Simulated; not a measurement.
# Co2Br6Cs2, PBE: a self-consistent calculation at fixed positions

Program: an electronic-structure code (development build), plane waves with its own PAW datasets. The cell is a known structure type with other elements put in, at an estimated volume. It was generated, and needn't be a real material.

## Input

Lengths are in Å, energies in eV and positions fractional. Keys for the starting density, mixing and convergence are left out.

```yaml
crystal:
  lattice:
    - [0.0, 5.21704075, 5.21704075]
    - [5.21704075, 0.0, 5.21704075]
    - [5.21704075, 5.21704075, 0.0]
  atoms:
    - { symbol: Co, position: [0.0, 0.0, 0.0], spin: 3.0 }
    - { symbol: Co, position: [0.5, 0.5, 0.5], spin: 3.0 }
    - { symbol: Br, position: [0.75, 0.25, 0.25] }
    - { symbol: Br, position: [0.25, 0.75, 0.75] }
    - { symbol: Br, position: [0.25, 0.75, 0.25] }
    - { symbol: Br, position: [0.75, 0.25, 0.75] }
    - { symbol: Br, position: [0.25, 0.25, 0.75] }
    - { symbol: Br, position: [0.75, 0.75, 0.25] }
    - { symbol: Cs, position: [0.25, 0.25, 0.25] }
    - { symbol: Cs, position: [0.75, 0.75, 0.75] }
kpoints:
  mp_grid: { grid: [3, 3, 3], shift: [0.0, 0.0, 0.0] }
magnetization:
  spin_polarized: true
scf:
  occupations: { method: fermi_dirac }
hamiltonian:
  pseudopotentials: { kind: paw }
  xc: pbe
basis:
  ecutwfc: 420
```

## Result

- Free energy: -38301.5678 eV per cell, -3830.1568 eV per atom (its zero depends on the PAW datasets)
- Energy extrapolated to zero smearing: -38301.5032 eV per cell
- Valence electrons: 94
- k-points at the start of the run: 14 (the crystal's symmetry wasn't imposed)
- Spin: collinear
- Total spin moment of the cell: about 0.0 μB

Electrons near each atom are the smooth valence density's integral over a sphere (radii in Å: Co 1.39, Br 1.40, Cs 1.40). The spheres may overlap, only waves up to 11 Å⁻¹ are summed, and the values aren't ionic charges. The spin moments are the program's own, from other spheres that don't overlap.

| Atom | Electrons | Spin moment, μB |
|---|---|---|
| Co 1 | 16.03 | -2.30 |
| Co 2 | 16.03 | 2.30 |
| Br 3 | 6.10 | 0.00 |
| Br 4 | 6.10 | 0.00 |
| Br 5 | 6.10 | 0.00 |
| Br 6 | 6.10 | 0.00 |
| Br 7 | 6.10 | 0.00 |
| Br 8 | 6.10 | 0.00 |
| Cs 9 | 6.66 | 0.00 |
| Cs 10 | 6.66 | 0.00 |

Long-wave Fourier components of the smooth valence density, as the integral over the cell of the density times exp(-iG·r), in electrons:

| h k l | d, Å | Re | Im |
|---|---|---|---|
| 0 1 1 | 5.217 | 28.5 | 0.00 |
| 1 0 1 | 5.217 | 28.5 | 0.00 |
| 1 1 0 | 5.217 | 28.5 | 0.00 |
| 0 1 -1 | 3.689 | 27.7 | 0.00 |
| 1 0 -1 | 3.689 | 27.6 | 0.00 |
| 1 1 2 | 3.689 | 27.7 | 0.00 |
| 1 2 1 | 3.689 | 27.7 | 0.00 |
| 1 -1 0 | 3.689 | 27.7 | 0.00 |
| 2 1 1 | 3.689 | 27.7 | 0.00 |
| 0 2 1 | 3.146 | 0.02 | 0.00 |
| 1 2 0 | 3.146 | 0.02 | 0.00 |
| 1 2 2 | 3.146 | -0.02 | 0.00 |
| 1 -1 1 | 3.146 | 0.04 | 0.00 |
| 2 1 2 | 3.146 | -0.04 | 0.00 |

This state isn't known to be the ground state.
